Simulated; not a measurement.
# F6KAgCs2, r2SCAN: a self-consistent calculation at fixed positions

Program: an electronic-structure code (development build), plane waves with its own PAW datasets. The cell is disordered. It was generated, and needn't be a real material.

## Input

Lengths are in Å, energies in eV and positions fractional. Keys for the starting density, mixing and convergence are left out.

```yaml
crystal:
  lattice:
    - [6.064409, -1.238878, -1.583493]
    - [-1.867287, 6.534011, -0.084185]
    - [-0.435674, 0.178829, 5.438569]
  atoms:
    - { symbol: F, position: [0.963928, 0.653601, 0.513041] }
    - { symbol: F, position: [0.223966, 0.118211, 0.273865] }
    - { symbol: F, position: [0.870948, 0.835263, 0.564312] }
    - { symbol: F, position: [0.702284, 0.886719, 0.289633] }
    - { symbol: F, position: [0.781714, 0.155046, 0.287] }
    - { symbol: F, position: [0.917102, 0.024936, 0.146321] }
    - { symbol: K, position: [0.128441, 0.242219, 0.747727] }
    - { symbol: Ag, position: [0.522246, 0.514834, 0.270269] }
    - { symbol: Cs, position: [0.960271, 0.616055, 0.013757] }
    - { symbol: Cs, position: [0.485256, 0.854073, 0.703313] }
kpoints:
  mp_grid: { grid: [4, 3, 4], shift: [0.5, 0.5, 0.5] }
magnetization:
  spin_polarized: false
scf:
  occupations: { method: fermi_dirac, width: 0.0378 }
  lower_state_search: "off"
hamiltonian:
  pseudopotentials: { kind: paw }
  xc: r2scan
basis:
  ecutwfc: 500
```

## Result

- Free energy: -25365.3333 eV per cell, -2536.5333 eV per atom (its zero depends on the PAW datasets)
- Energy extrapolated to zero smearing: -25365.3265 eV per cell
- Valence electrons: 88
- k-points at the start of the run: 24
- Spin: not polarised

Electrons near each atom are the smooth valence density's integral over a sphere (radii in Å: F 0.96, K 1.40, Ag 1.40, Cs 1.40). The spheres may overlap, only waves up to 11 Å⁻¹ are summed, and the values aren't ionic charges.

| Atom | Electrons |
|---|---|
| F 1 | 6.74 |
| F 2 | 6.63 |
| F 3 | 6.75 |
| F 4 | 6.72 |
| F 5 | 6.71 |
| F 6 | 6.69 |
| K 7 | 7.84 |
| Ag 8 | 17.89 |
| Cs 9 | 6.71 |
| Cs 10 | 6.71 |

Long-wave Fourier components of the smooth valence density, as the integral over the cell of the density times exp(-iG·r), in electrons:

| h k l | d, Å | Re | Im |
|---|---|---|---|
| 0 1 0 | 6.042 | 2.47 | 8.18 |
| 1 -1 0 | 5.427 | 26.4 | 6.48 |
| 1 0 0 | 5.368 | 5.63 | 13.8 |
| 0 0 1 | 5.115 | -10.7 | -25.3 |
| 1 0 -1 | 4.582 | -12.2 | -16.5 |
| 1 -1 -1 | 4.267 | -5.60 | 20.3 |
| 0 1 -1 | 4.167 | 3.60 | -9.85 |
| 0 1 1 | 3.685 | -4.67 | -6.07 |
| 1 -2 0 | 3.371 | -9.26 | 16.4 |
| 1 -1 1 | 3.344 | -1.30 | -12.2 |
| 1 1 0 | 3.329 | 1.09 | 3.31 |
| 1 1 -1 | 3.242 | 1.97 | 15.5 |
| 1 0 1 | 3.191 | 11.1 | 6.80 |
| 2 -1 -1 | 3.077 | -0.07 | -28.2 |

This state isn't known to be the ground state.
